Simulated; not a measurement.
# V2Cl2O2, PBEsol +U: a self-consistent calculation at fixed positions

Program: an electronic-structure code (development build), plane waves with its own PAW datasets. The cell is strained, with displaced atoms. It was generated, and needn't be a real material.

## Input

Lengths are in Å, energies in eV and positions fractional. Keys for the starting density, mixing and convergence are left out.

```yaml
crystal:
  lattice:
    - [3.865686, 0.018005, 0.015632]
    - [0.015719, 3.357446, 0.031845]
    - [0.032711, 0.076331, 8.059597]
  atoms:
    - { symbol: V, position: [0.987195, 0.49619, 0.124366], spin: 2, spin_axis: [0.00406, 0.00947, 0.99995] }
    - { symbol: V, position: [0.493703, 0.993092, 0.888359], spin: -2, spin_axis: [0.00406, 0.00947, 0.99995] }
    - { symbol: Cl, position: [0.017733, 0.007953, 0.324901] }
    - { symbol: Cl, position: [0.507382, 0.482001, 0.673894] }
    - { symbol: O, position: [0.98674, 0.984285, 0.957924] }
    - { symbol: O, position: [0.475672, 0.478687, 0.037269] }
kpoints:
  mp_grid: { grid: [5, 5, 3], shift: [0.5, 0.5, 0.5] }
magnetization:
  noncollinear: true
  spin_orbit: false
scf:
  occupations: { method: fermi_dirac, width: 0.013 }
hamiltonian:
  pseudopotentials: { kind: paw }
  xc: pbesol
  hubbard:
    projectors: all-electron-ortho-atomic
    sites: [{ species: V, l: d, u_eff: 4.41 }]
basis:
  ecutwfc: 420
```

## Result

- Free energy: -9014.1064 eV per cell, -1502.3511 eV per atom (its zero depends on the PAW datasets)
- Energy extrapolated to zero smearing: -9014.1064 eV per cell
- Valence electrons: 52
- k-points at the start of the run: 75
- Spin: spinor wavefunctions
- Total spin moment of the cell: about (0.0, 0.0, -4.0) μB

Electrons near each atom are the smooth valence density's integral over a sphere (radii in Å: V 1.40, Cl 1.28, O 0.95). The spheres may overlap, only waves up to 11 Å⁻¹ are summed, and the values aren't ionic charges. The spin moments are the program's own, under a smooth weight round each atom that overlaps its neighbours', so an atom can show some of a neighbour's spin and they needn't add up to the total.

| Atom | Electrons | Spin moment (x, y, z), μB |
|---|---|---|
| V 1 | 12.28 | -0.01, -0.02, -1.76 |
| V 2 | 12.38 | -0.01, -0.02, -1.73 |
| Cl 3 | 6.29 | 0.00, 0.00, -0.04 |
| Cl 4 | 6.26 | 0.00, 0.00, -0.02 |
| O 5 | 5.73 | 0.00, 0.00, -0.22 |
| O 6 | 5.74 | 0.00, 0.00, -0.23 |

Eigenvalues of the Hubbard occupation matrices (spin and orbital together):

- V 1 3d: 0.06 0.06 0.09 0.13 0.18 0.21 0.25 0.29 0.99 0.99
- V 2 3d: 0.06 0.06 0.09 0.12 0.20 0.20 0.25 0.27 0.99 0.99

Long-wave Fourier components of the smooth valence density, as its integral over the cell times exp(-iG·r), in electrons:

| h k l | d, Å | Re | Im |
|---|---|---|---|
| 0 0 1 | 8.058 | 23.0 | -0.51 |
| 0 0 2 | 4.029 | 5.21 | 0.05 |
| 1 0 0 | 3.865 | 0.01 | -0.27 |
| 1 0 1 | 3.496 | -0.59 | -17.2 |
| 1 0 -1 | 3.474 | -0.30 | 17.2 |
| 0 1 0 | 3.357 | 0.04 | -0.68 |
| 0 1 1 | 3.120 | 0.02 | 7.13 |
| 0 1 -1 | 3.078 | 0.88 | -6.63 |
| 1 0 2 | 2.800 | -0.55 | -6.66 |
| 1 0 -2 | 2.778 | -2.21 | 6.28 |
| 0 0 3 | 2.686 | 2.73 | 1.46 |
| 0 1 2 | 2.603 | -0.06 | 23.0 |
| 0 1 -2 | 2.555 | 2.07 | -22.2 |
| 1 1 0 | 2.546 | -1.43 | 0.28 |

This state isn't known to be the ground state.
